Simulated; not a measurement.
# Ni4Sr4Nb4, a composed functional: a self-consistent calculation at fixed positions

Program: an electronic-structure code (development build), plane waves with its own PAW datasets. The cell is a known structure type with other elements put in, at an estimated volume. It was generated, and needn't be a real material.

## Input

Lengths are in Å, energies in eV and positions fractional. Keys for the starting density, mixing and convergence are left out.

```yaml
crystal:
  lattice:
    - [6.992766, 0.0, 0.0]
    - [0.0, 7.980993, 0.0]
    - [0.0, 0.0, 4.173777]
  atoms:
    - { symbol: Ni, position: [0.142, 0.5609, 0.25] }
    - { symbol: Ni, position: [0.858, 0.4391, 0.75] }
    - { symbol: Ni, position: [0.642, 0.9391, 0.25] }
    - { symbol: Ni, position: [0.358, 0.0609, 0.75] }
    - { symbol: Sr, position: [0.7651, 0.6229, 0.25] }
    - { symbol: Sr, position: [0.2349, 0.3771, 0.75] }
    - { symbol: Sr, position: [0.2651, 0.8771, 0.25] }
    - { symbol: Sr, position: [0.7349, 0.1229, 0.75] }
    - { symbol: Nb, position: [0.0212, 0.1803, 0.25] }
    - { symbol: Nb, position: [0.9788, 0.8197, 0.75] }
    - { symbol: Nb, position: [0.5212, 0.3197, 0.25] }
    - { symbol: Nb, position: [0.4788, 0.6803, 0.75] }
kpoints:
  mp_grid: { grid: [3, 3, 4], shift: [0.5, 0.0, 0.0] }
magnetization:
  spin_polarized: false
scf:
  occupations: { method: cold, width: 0.0122 }
  lower_state_search: "off"
hamiltonian:
  pseudopotentials: { kind: paw }
  xc: { exchange: r2scan, correlation: pbesol }
basis:
  ecutwfc: 500
```

## Result

- Free energy: -55911.1615 eV per cell, -4659.2635 eV per atom (its zero depends on the PAW datasets)
- Energy extrapolated to zero smearing: -55911.1615 eV per cell
- Valence electrons: 164
- k-points at the start of the run: 12
- Spin: not polarised

Electrons near each atom are the smooth valence density's integral over a sphere (radii in Å: Ni 1.38, Sr 1.40, Nb 1.40). The spheres may overlap, only waves up to 11 Å⁻¹ are summed, and the values aren't ionic charges.

| Atom | Electrons |
|---|---|
| Ni 1 | 17.55 |
| Ni 2 | 17.55 |
| Ni 3 | 17.55 |
| Ni 4 | 17.55 |
| Sr 5 | 8.56 |
| Sr 6 | 8.56 |
| Sr 7 | 8.56 |
| Sr 8 | 8.56 |
| Nb 9 | 11.13 |
| Nb 10 | 11.13 |
| Nb 11 | 11.13 |
| Nb 12 | 11.13 |

Long-wave Fourier components of the smooth valence density, as its integral over the cell times exp(-iG·r), in electrons:

| h k l | d, Å | Re | Im |
|---|---|---|---|
| 1 1 0 | 5.260 | -22.8 | 0.00 |
| 1 -1 0 | 5.260 | -22.8 | 0.00 |
| 0 2 0 | 3.990 | 22.4 | 0.00 |
| 0 1 1 | 3.699 | 8.58 | 0.00 |
| 0 1 -1 | 3.699 | -8.58 | 0.00 |
| 2 0 0 | 3.496 | -3.73 | 0.00 |
| 1 2 0 | 3.466 | -13.0 | 0.00 |
| 1 -2 0 | 3.466 | 13.0 | 0.00 |
| 1 1 1 | 3.269 | 24.9 | 0.00 |
| 1 1 -1 | 3.269 | -24.9 | 0.00 |
| 1 -1 1 | 3.269 | 24.9 | 0.00 |
| 1 -1 -1 | 3.269 | -24.9 | 0.00 |
| 2 1 0 | 3.203 | 11.1 | 0.00 |
| 2 -1 0 | 3.203 | -11.1 | 0.00 |

This state isn't known to be the ground state.
